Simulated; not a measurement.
# W6Mg6, r2SCAN: a self-consistent calculation at fixed positions

Program: an electronic-structure code (development build), plane waves with its own PAW datasets. The cell is a slab in vacuum. It was generated, and needn't be a real material.

## Input

Lengths are in Å, energies in eV and positions fractional. Keys for the starting density, mixing and convergence are left out.

```yaml
crystal:
  lattice:
    - [4.626526, 0.0, 0.0]
    - [-0.078613, 5.691109, 0.0]
    - [0.0, 0.0, 25.73065]
  atoms:
    - { symbol: W, position: [0.972032, 0.141023, 0.046333] }
    - { symbol: W, position: [0.980516, 0.210326, 0.246037] }
    - { symbol: W, position: [0.019736, 0.15769, 0.434816] }
    - { symbol: W, position: [0.036643, 0.835841, 0.140306] }
    - { symbol: W, position: [0.96085, 0.752479, 0.339823] }
    - { symbol: W, position: [0.062677, 0.78789, 0.539313] }
    - { symbol: Mg, position: [0.44536, 0.716309, 0.035946] }
    - { symbol: Mg, position: [0.592473, 0.673056, 0.243712] }
    - { symbol: Mg, position: [0.500014, 0.570762, 0.44006] }
    - { symbol: Mg, position: [0.507011, 0.274477, 0.137668] }
    - { symbol: Mg, position: [0.468507, 0.317845, 0.337287] }
    - { symbol: Mg, position: [0.519729, 0.309243, 0.54854] }
kpoints:
  mp_grid: { grid: [4, 3, 1], shift: [0.0, 0.5, 0.0] }
magnetization:
  spin_polarized: false
scf:
  occupations: { method: fermi_dirac }
  lower_state_search: "off"
hamiltonian:
  pseudopotentials: { kind: paw }
  xc: r2scan
basis:
  ecutwfc: 500
```

## Result

- Free energy: -73902.1777 eV per cell, -6158.5148 eV per atom (its zero depends on the PAW datasets)
- Energy extrapolated to zero smearing: -73901.8144 eV per cell
- Valence electrons: 144
- k-points at the start of the run: 7
- Spin: not polarised

Electrons near each atom are the smooth valence density's integral over a sphere (radii in Å: W 1.40, Mg 1.40). The spheres may overlap, only waves up to 11 Å⁻¹ are summed, and the values aren't ionic charges.

| Atom | Electrons |
|---|---|
| W 1 | 11.82 |
| W 2 | 11.71 |
| W 3 | 11.70 |
| W 4 | 11.75 |
| W 5 | 11.71 |
| W 6 | 11.74 |
| Mg 7 | 8.57 |
| Mg 8 | 8.65 |
| Mg 9 | 8.64 |
| Mg 10 | 8.58 |
| Mg 11 | 8.66 |
| Mg 12 | 8.55 |

Long-wave Fourier components of the smooth valence density, as its integral over the cell times exp(-iG·r), in electrons:

| h k l | d, Å | Re | Im |
|---|---|---|---|
| 0 0 1 | 25.731 | -18.5 | -71.2 |
| 0 0 2 | 12.865 | 18.6 | -10.5 |
| 0 0 3 | 8.577 | -7.30 | -11.5 |
| 0 0 4 | 6.433 | 8.04 | -22.3 |
| 0 1 0 | 5.691 | 3.43 | -1.82 |
| 0 1 1 | 5.557 | 8.96 | -0.12 |
| 0 1 -1 | 5.557 | 14.6 | 1.75 |
| 0 1 2 | 5.205 | 6.11 | -9.36 |
| 0 1 -2 | 5.205 | 2.82 | 11.9 |
| 0 0 5 | 5.146 | -2.15 | -0.35 |
| 0 1 3 | 4.742 | -5.86 | -4.72 |
| 0 1 -3 | 4.742 | 0.89 | 8.07 |
| 1 0 0 | 4.626 | 13.0 | -0.47 |
| 1 0 1 | 4.553 | 4.05 | -7.19 |

This state isn't known to be the ground state.
